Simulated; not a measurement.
# Cu4S8Y4, a composed functional: a self-consistent calculation at fixed positions

Program: an electronic-structure code (development build), plane waves with its own PAW datasets. The cell is a slab in vacuum. It was generated, and needn't be a real material.

## Input

Lengths are in Å, energies in eV and positions fractional. Keys for the starting density, mixing and convergence are left out.

```yaml
crystal:
  lattice:
    - [6.297787, 0.0, 0.0]
    - [0.86045, -14.309984, 0.0]
    - [0.0, 0.0, 12.966874]
  atoms:
    - { symbol: Cu, position: [0.368726, 0.440242, 0.056593] }
    - { symbol: Cu, position: [0.901398, 0.030473, 0.09387] }
    - { symbol: Cu, position: [0.102455, 0.887652, 0.21522] }
    - { symbol: Cu, position: [0.636379, 0.492003, 0.237212] }
    - { symbol: S, position: [0.779986, 0.457344, 0.060926] }
    - { symbol: S, position: [0.223146, 0.017858, 0.091143] }
    - { symbol: S, position: [0.750957, 0.90206, 0.210138] }
    - { symbol: S, position: [0.245027, 0.470366, 0.229322] }
    - { symbol: "Y", position: [0.502907, 0.061279, 0.261027] }
    - { symbol: "Y", position: [0.004754, 0.322902, 0.187128] }
    - { symbol: "Y", position: [0.996916, 0.599292, 0.122195] }
    - { symbol: "Y", position: [0.504396, 0.853935, 0.042378] }
    - { symbol: S, position: [0.242536, 0.290723, 0.007988] }
    - { symbol: S, position: [0.719362, 0.167423, 0.127203] }
    - { symbol: S, position: [0.264271, 0.740085, 0.170986] }
    - { symbol: S, position: [0.787251, 0.620135, 0.296883] }
kpoints:
  mp_grid: { grid: [3, 2, 1], shift: [0.5, 0.0, 0.0] }
magnetization:
  spin_polarized: false
scf:
  occupations: { method: fermi_dirac }
  lower_state_search: "off"
hamiltonian:
  pseudopotentials: { kind: paw }
  xc: { exchange: r2scan, correlation: pbesol }
basis:
  ecutwfc: 500
```

## Result

- Free energy: -49286.4225 eV per cell, -3080.4014 eV per atom (its zero depends on the PAW datasets)
- Energy extrapolated to zero smearing: -49286.2592 eV per cell
- Valence electrons: 168
- k-points at the start of the run: 4
- Spin: not polarised

Electrons near each atom are the smooth valence density's integral over a sphere (radii in Å: Cu 1.40, S 1.32, Y 1.40). The spheres may overlap, only waves up to 11 Å⁻¹ are summed, and the values aren't ionic charges.

| Atom | Electrons |
|---|---|
| Cu 1 | 18.23 |
| Cu 2 | 18.77 |
| Cu 3 | 18.42 |
| Cu 4 | 18.36 |
| S 5 | 5.33 |
| S 6 | 5.49 |
| S 7 | 5.39 |
| S 8 | 5.37 |
| Y 9 | 8.66 |
| Y 10 | 8.65 |
| Y 11 | 8.81 |
| Y 12 | 8.62 |
| S 13 | 5.15 |
| S 14 | 5.28 |
| S 15 | 5.27 |
| S 16 | 5.26 |

Long-wave Fourier components of the smooth valence density, as its integral over the cell times exp(-iG·r), in electrons:

| h k l | d, Å | Re | Im |
|---|---|---|---|
| 0 1 0 | 14.310 | -5.00 | 0.97 |
| 0 0 1 | 12.967 | 82.7 | -115 |
| 0 1 1 | 9.609 | 7.35 | -5.55 |
| 0 1 -1 | 9.609 | -7.20 | -9.31 |
| 0 2 0 | 7.155 | 56.1 | 26.4 |
| 0 0 2 | 6.483 | -26.4 | -76.6 |
| 1 0 0 | 6.286 | 7.21 | 0.07 |
| 0 2 1 | 6.265 | 40.1 | -22.5 |
| 0 2 -1 | 6.265 | 11.1 | 59.5 |
| 0 1 2 | 5.906 | -2.02 | -21.1 |
| 0 1 -2 | 5.906 | 2.02 | -8.11 |
| 1 1 0 | 5.887 | 24.4 | 6.57 |
| 1 0 1 | 5.657 | 12.0 | -18.9 |
| 1 0 -1 | 5.657 | -1.59 | 0.92 |

This state isn't known to be the ground state.
